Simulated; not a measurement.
# FeNi3, a composed functional: a self-consistent calculation at fixed positions

Program: an electronic-structure code (development build), plane waves with its own PAW datasets. The cell matches entry 9013941 of the Crystallography Open Database, at 0.977 times its volume per atom.

## Input

Lengths are in Å, energies in eV and positions fractional. Keys for the starting density, mixing and convergence are left out.

```yaml
crystal:
  lattice:
    - [3.51723294, 0.0, 0.0]
    - [0.0, 3.51723294, 0.0]
    - [0.0, 0.0, 3.51723294]
  atoms:
    - { symbol: Fe, position: [0.0, 0.0, 0.0], spin: 4.0 }
    - { symbol: Ni, position: [0.0, 0.5, 0.5], spin: 2.0 }
    - { symbol: Ni, position: [0.5, 0.0, 0.5], spin: 2.0 }
    - { symbol: Ni, position: [0.5, 0.5, 0.0], spin: 2.0 }
kpoints:
  mp_grid: { grid: [3, 3, 3], shift: [0, 0, 0] }
magnetization:
  spin_polarized: true
scf:
  occupations: { method: fermi_dirac }
hamiltonian:
  pseudopotentials: { kind: paw }
  xc:
    exchange: pbe
    correlation: pbe
    exx: { coeff: 0.141, omega: 0.251 }
basis:
  ecutwfc: 420
```

## Result

The hybrid ran on the mesh above. Its free energy and density were then corrected to a 5×5×5 mesh, by adding the change that a PBE run showed between the two meshes.

- Free energy: -21995.6027 eV per cell, -5498.9007 eV per atom (its zero depends on the PAW datasets)
- Valence electrons: 70
- k-points at the start of the run: 4
- Spin: collinear
- Total spin moment of the cell: about 5.0 μB

Electrons near each atom are the smooth valence density's integral over a sphere (radii in Å: Fe 1.40, Ni 1.38). The spheres may overlap, only waves up to 11 Å⁻¹ are summed, and the values aren't ionic charges. The spin moments are the program's own, from other spheres that don't overlap.

| Atom | Electrons | Spin moment, μB |
|---|---|---|
| Fe 1 | 15.93 | 3.16 |
| Ni 2 | 18.09 | 0.55 |
| Ni 3 | 18.09 | 0.55 |
| Ni 4 | 18.09 | 0.55 |

Long-wave Fourier components of the smooth valence density, as its integral over the cell times exp(-iG·r), in electrons:

| h k l | d, Å | Re | Im |
|---|---|---|---|
| 0 0 1 | 3.517 | -2.29 | 0.00 |
| 0 1 0 | 3.517 | -2.29 | 0.00 |
| 1 0 0 | 3.517 | -2.29 | 0.00 |
| 0 1 1 | 2.487 | -2.25 | 0.00 |
| 0 1 -1 | 2.487 | -2.25 | 0.00 |
| 1 0 1 | 2.487 | -2.25 | 0.00 |
| 1 0 -1 | 2.487 | -2.25 | 0.00 |
| 1 1 0 | 2.487 | -2.25 | 0.00 |
| 1 -1 0 | 2.487 | -2.25 | 0.00 |
| 1 1 1 | 2.031 | 40.2 | 0.00 |
| 1 1 -1 | 2.031 | 40.2 | 0.00 |
| 1 -1 1 | 2.031 | 40.2 | 0.00 |
| 1 -1 -1 | 2.031 | 40.2 | 0.00 |
| 0 0 2 | 1.759 | 35.2 | 0.00 |

This state isn't known to be the ground state.
